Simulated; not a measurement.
# InCa2Sb2, PBE with spin-orbit coupling: a self-consistent calculation at fixed positions

Program: an electronic-structure code (development build), plane waves with its own PAW datasets. The cell is a known structure type with other elements put in, at an estimated volume. It was generated, and needn't be a real material.

## Input

Lengths are in Å, energies in eV and positions fractional. Keys for the starting density, mixing and convergence are left out.

```yaml
crystal:
  lattice:
    - [-2.242742, 3.590086, 4.62315]
    - [4.485483, 0.0, 0.0]
    - [2.242742, 3.590086, -4.62315]
  atoms:
    - { symbol: In, position: [0.0, 0.0, 0.0] }
    - { symbol: Ca, position: [0.72021, 0.22021, 0.27979] }
    - { symbol: Ca, position: [0.27979, 0.77979, 0.72021] }
    - { symbol: Sb, position: [0.7016, 0.5, 0.7016] }
    - { symbol: Sb, position: [0.2984, 0.5, 0.2984] }
kpoints:
  mp_grid: { grid: [3, 5, 3], shift: [0.5, 0.0, 0.5] }
magnetization:
  noncollinear: true
  spin_orbit: true
scf:
  occupations: { method: fermi_dirac }
hamiltonian:
  pseudopotentials: { kind: paw_fr }
  xc: pbe
basis:
  ecutwfc: 420
```

## Result

- Free energy: -22210.5569 eV per cell, -4442.1114 eV per atom (its zero depends on the PAW datasets)
- Energy extrapolated to zero smearing: -22210.5150 eV per cell
- Valence electrons: 63
- k-points at the start of the run: 16
- Spin: spinor wavefunctions, with every site's spin moment under 0.01 μB

Electrons near each atom are the smooth valence density's integral over a sphere (radii in Å: In 1.40, Ca 1.40, Sb 1.40). The spheres may overlap, only waves up to 11 Å⁻¹ are summed, and the values aren't ionic charges.

| Atom | Electrons |
|---|---|
| In 1 | 11.44 |
| Ca 2 | 8.38 |
| Ca 3 | 8.38 |
| Sb 4 | 13.16 |
| Sb 5 | 13.16 |

Long-wave Fourier components of the smooth valence density, as its integral over the cell times exp(-iG·r), in electrons:

| h k l | d, Å | Re | Im |
|---|---|---|---|
| 0 0 1 | 5.671 | 0.32 | 0.00 |
| 1 0 0 | 5.671 | 0.32 | 0.00 |
| 1 0 -1 | 4.623 | 19.7 | 0.00 |
| 0 1 0 | 4.036 | -9.97 | 0.00 |
| 1 -1 -1 | 4.036 | -9.97 | 0.00 |
| 0 1 1 | 3.804 | 2.14 | 0.00 |
| 1 -1 0 | 3.804 | 2.14 | 0.00 |
| 1 0 1 | 3.590 | 4.68 | 0.00 |
| 0 1 -1 | 2.938 | 22.8 | 0.00 |
| 1 1 0 | 2.938 | 22.8 | 0.00 |
| 1 -1 -2 | 2.938 | 22.8 | 0.00 |
| 2 -1 -1 | 2.938 | 22.8 | 0.00 |
| 0 0 2 | 2.836 | -16.6 | 0.00 |
| 2 0 0 | 2.836 | -16.6 | 0.00 |

This state isn't known to be the ground state.
